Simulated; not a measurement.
# Li2S8P2Co2, revPBE +U: a self-consistent calculation at fixed positions

Program: an electronic-structure code (development build), plane waves with its own PAW datasets. The cell is a known structure type with other elements put in, at an estimated volume. It was generated, and needn't be a real material.

## Input

Lengths are in Å, energies in eV and positions fractional. Keys for the starting density, mixing and convergence are left out.

```yaml
crystal:
  lattice:
    - [3.20530055, 4.86191056, 0.0]
    - [3.20530055, -4.86191056, 0.0]
    - [0.0, 0.0, -7.32720445]
  atoms:
    - { symbol: Li, position: [0.675, 0.325, 0.75] }
    - { symbol: Li, position: [0.325, 0.675, 0.25] }
    - { symbol: S, position: [0.246, 0.754, 0.956] }
    - { symbol: S, position: [0.754, 0.246, 0.456] }
    - { symbol: S, position: [0.754, 0.246, 0.044] }
    - { symbol: S, position: [0.246, 0.754, 0.544] }
    - { symbol: P, position: [0.3504, 0.6496, 0.75] }
    - { symbol: P, position: [0.6496, 0.3504, 0.25] }
    - { symbol: S, position: [0.693, 0.761, 0.75] }
    - { symbol: S, position: [0.307, 0.239, 0.25] }
    - { symbol: S, position: [0.761, 0.693, 0.25] }
    - { symbol: S, position: [0.239, 0.307, 0.75] }
    - { symbol: Co, position: [0.0, 0.0, 0.0] }
    - { symbol: Co, position: [0.0, 0.0, 0.5] }
  symmetry: { detect: false, time_reversal: true }
kpoints:
  mp_grid: { grid: [4, 4, 3], shift: [0.0, 0.0, 0.0] }
magnetization:
  spin_polarized: true
scf:
  occupations: { method: gaussian, width: 0.091 }
  lower_state_search: "off"
hamiltonian:
  pseudopotentials: { kind: paw }
  xc: revpbe
  hubbard:
    projectors: all-electron-ortho-atomic
    sites: [{ species: Co, l: d, u_eff: 3.22 }]
basis:
  ecutwfc: 420
```

## Result

- Free energy: -19418.4899 eV per cell, -1387.0350 eV per atom (its zero depends on the PAW datasets)
- Energy extrapolated to zero smearing: -19418.4899 eV per cell
- Valence electrons: 98
- k-points at the start of the run: 26
- Spin: collinear
- Total spin moment of the cell: about 0.0 μB

Electrons near each atom are the smooth valence density's integral over a sphere (radii in Å: Li 1.40, S 1.32, P 1.39, Co 1.39). The spheres may overlap, only waves up to 11 Å⁻¹ are summed, and the values aren't ionic charges. The spin moments are the program's own, from other spheres that don't overlap.

| Atom | Electrons | Spin moment, μB |
|---|---|---|
| Li 1 | 2.96 | 0.00 |
| Li 2 | 2.96 | 0.00 |
| S 3 | 5.86 | -0.02 |
| S 4 | 5.86 | 0.02 |
| S 5 | 5.86 | -0.02 |
| S 6 | 5.86 | 0.02 |
| P 7 | 7.28 | 0.00 |
| P 8 | 7.28 | 0.00 |
| S 9 | 5.83 | 0.00 |
| S 10 | 5.83 | 0.00 |
| S 11 | 5.83 | 0.00 |
| S 12 | 5.83 | 0.00 |
| Co 13 | 16.12 | -2.47 |
| Co 14 | 16.12 | 2.47 |

Long-wave Fourier components of the smooth valence density, as its integral over the cell times exp(-iG·r), in electrons:

| h k l | d, Å | Re | Im |
|---|---|---|---|
| 0 1 0 | 5.352 | 21.6 | 0.00 |
| 1 0 0 | 5.352 | 21.7 | 0.00 |
| 1 -1 0 | 4.862 | 23.2 | 0.00 |
| 0 1 1 | 4.322 | -5.80 | 0.00 |
| 0 1 -1 | 4.322 | 5.80 | 0.00 |
| 1 0 1 | 4.322 | 5.78 | 0.00 |
| 1 0 -1 | 4.322 | -5.78 | 0.00 |
| 1 -1 1 | 4.051 | -7.84 | 0.00 |
| 1 -1 -1 | 4.051 | 7.84 | 0.00 |
| 0 0 2 | 3.664 | 16.4 | 0.00 |
| 1 1 0 | 3.205 | 33.7 | 0.00 |
| 0 1 2 | 3.023 | 30.5 | 0.00 |
| 0 1 -2 | 3.023 | 30.5 | 0.00 |
| 1 0 2 | 3.023 | 30.5 | 0.00 |

This state isn't known to be the ground state.
